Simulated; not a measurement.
# SrSe2Ru2, PBE +U: a self-consistent calculation at fixed positions

Program: an electronic-structure code (development build), plane waves with its own PAW datasets. The cell is a known structure type with other elements put in, at an estimated volume. It was generated, and needn't be a real material.

## Input

Lengths are in Å, energies in eV and positions fractional. Keys for the starting density, mixing and convergence are left out.

```yaml
crystal:
  lattice:
    - [0.0, 3.987238, 0.0]
    - [3.987238, 0.0, 0.0]
    - [1.993619, 1.993619, -6.506649]
  atoms:
    - { symbol: Sr, position: [0.0, 0.0, 0.0] }
    - { symbol: Se, position: [0.3614, 0.3614, 0.2772] }
    - { symbol: Se, position: [0.6386, 0.6386, 0.7228] }
    - { symbol: Ru, position: [0.75, 0.25, 0.5] }
    - { symbol: Ru, position: [0.25, 0.75, 0.5] }
kpoints:
  mp_grid: { grid: [5, 5, 3], shift: [0.5, 0.5, 0.5] }
magnetization:
  spin_polarized: false
scf:
  occupations: { method: fermi_dirac, width: 0.0355 }
  lower_state_search: "off"
hamiltonian:
  pseudopotentials: { kind: paw }
  xc: pbe
  hubbard:
    projectors: all-electron-ortho-atomic
    sites: [{ species: Ru, l: d, u_eff: 2.58 }]
basis:
  ecutwfc: 420
```

## Result

- Free energy: -26237.6084 eV per cell, -5247.5217 eV per atom (its zero depends on the PAW datasets)
- Energy extrapolated to zero smearing: -26237.6049 eV per cell
- Valence electrons: 74
- k-points at the start of the run: 24
- Spin: not polarised

Electrons near each atom are the smooth valence density's integral over a sphere (radii in Å: Sr 1.40, Se 1.40, Ru 1.40). The spheres may overlap, only waves up to 11 Å⁻¹ are summed, and the values aren't ionic charges.

| Atom | Electrons |
|---|---|
| Sr 1 | 8.02 |
| Se 2 | 15.33 |
| Se 3 | 15.33 |
| Ru 4 | 15.40 |
| Ru 5 | 15.40 |

Eigenvalues of the Hubbard occupation matrices (for one spin):

- Ru 4 4d: 0.67 0.76 0.77 0.81 0.83
- Ru 5 4d: 0.67 0.76 0.77 0.81 0.83

Long-wave Fourier components of the smooth valence density, as its integral over the cell times exp(-iG·r), in electrons:

| h k l | d, Å | Re | Im |
|---|---|---|---|
| 0 0 1 | 6.507 | -25.5 | 0.00 |
| 0 1 0 | 3.812 | -10.1 | 0.00 |
| 0 1 1 | 3.812 | -10.1 | 0.00 |
| 1 0 0 | 3.812 | -10.1 | 0.00 |
| 1 0 1 | 3.812 | -10.1 | 0.00 |
| 0 0 2 | 3.253 | 4.26 | 0.00 |
| 0 1 2 | 2.936 | 22.8 | 0.00 |
| 0 1 -1 | 2.936 | 22.8 | 0.00 |
| 1 0 2 | 2.936 | 22.8 | 0.00 |
| 1 0 -1 | 2.936 | 22.8 | 0.00 |
| 1 1 1 | 2.819 | 6.78 | 0.00 |
| 1 -1 0 | 2.819 | 6.77 | 0.00 |
| 1 1 0 | 2.587 | 17.2 | 0.00 |
| 1 1 2 | 2.587 | 17.2 | 0.00 |

This state isn't known to be the ground state.
